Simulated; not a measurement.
# TlSn2F6Bi, a composed functional: a self-consistent calculation at fixed positions

Program: an electronic-structure code (development build), plane waves with its own PAW datasets. The cell is a known structure type with other elements put in, then strained and with its atoms displaced. It was generated, and needn't be a real material.

## Input

Lengths are in Å, energies in eV and positions fractional. Keys for the starting density, mixing and convergence are left out.

```yaml
crystal:
  lattice:
    - [-0.035787, 4.641051, 4.628104]
    - [4.625302, 0.050405, 4.541913]
    - [4.732872, 4.66243, -0.057166]
  atoms:
    - { symbol: Tl, position: [0.522564, 0.483956, 0.498019] }
    - { symbol: Sn, position: [0.228868, 0.228898, 0.272113] }
    - { symbol: Sn, position: [0.75886, 0.777374, 0.715224] }
    - { symbol: F, position: [0.792658, 0.246691, 0.224654] }
    - { symbol: F, position: [0.199206, 0.744153, 0.32517] }
    - { symbol: F, position: [0.206519, 0.722474, 0.800615] }
    - { symbol: F, position: [0.781875, 0.227782, 0.759202] }
    - { symbol: F, position: [0.294869, 0.213708, 0.750308] }
    - { symbol: F, position: [0.735079, 0.754188, 0.296063] }
    - { symbol: Bi, position: [0.992315, 0.005705, 0.98413] }
kpoints:
  mp_grid: { grid: [2, 2, 2], shift: [0, 0, 0] }
magnetization:
  spin_polarized: false
scf:
  occupations: { method: fermi_dirac, width: 0.0766 }
hamiltonian:
  pseudopotentials: { kind: paw }
  xc: { preset: r2scan0, exx: 0.09 }
basis:
  ecutwfc: 500
```

## Result

The hybrid ran on the mesh above. Its free energy and density were then corrected to a 4×4×4 mesh, by adding the change that an r2SCAN run showed between the two meshes.

- Free energy: -40798.9560 eV per cell, -4079.8956 eV per atom (its zero depends on the PAW datasets)
- Valence electrons: 98
- k-points at the start of the run: 8
- Spin: not polarised

Electrons near each atom are the smooth valence density's integral over a sphere (radii in Å: Tl 1.40, Sn 1.40, F 0.96, Bi 1.40). The spheres may overlap, only waves up to 11 Å⁻¹ are summed, and the values aren't ionic charges.

| Atom | Electrons |
|---|---|
| Tl 1 | 11.23 |
| Sn 2 | 11.82 |
| Sn 3 | 11.79 |
| F 4 | 6.71 |
| F 5 | 6.69 |
| F 6 | 6.71 |
| F 7 | 6.77 |
| F 8 | 6.70 |
| F 9 | 6.71 |
| Bi 10 | 12.67 |

Long-wave Fourier components of the smooth valence density, as its integral over the cell times exp(-iG·r), in electrons:

| h k l | d, Å | Re | Im |
|---|---|---|---|
| 0 0 1 | 5.434 | -4.16 | 1.57 |
| 1 0 0 | 5.402 | 7.95 | 2.47 |
| 1 1 1 | 5.347 | -0.64 | 1.30 |
| 0 1 0 | 5.270 | 6.03 | -1.38 |
| 0 1 1 | 4.695 | 11.2 | -1.60 |
| 1 0 1 | 4.626 | 11.9 | -2.76 |
| 1 1 0 | 4.612 | 11.6 | 2.31 |
| 1 0 -1 | 3.342 | 21.8 | 0.28 |
| 1 1 2 | 3.321 | 22.1 | 5.05 |
| 2 1 1 | 3.277 | 21.3 | 5.19 |
| 1 -1 0 | 3.270 | 21.5 | -0.94 |
| 0 1 -1 | 3.255 | 21.0 | -6.20 |
| 1 2 1 | 3.240 | 21.5 | 0.63 |
| 0 1 2 | 2.858 | -8.88 | 3.50 |

This state isn't known to be the ground state.
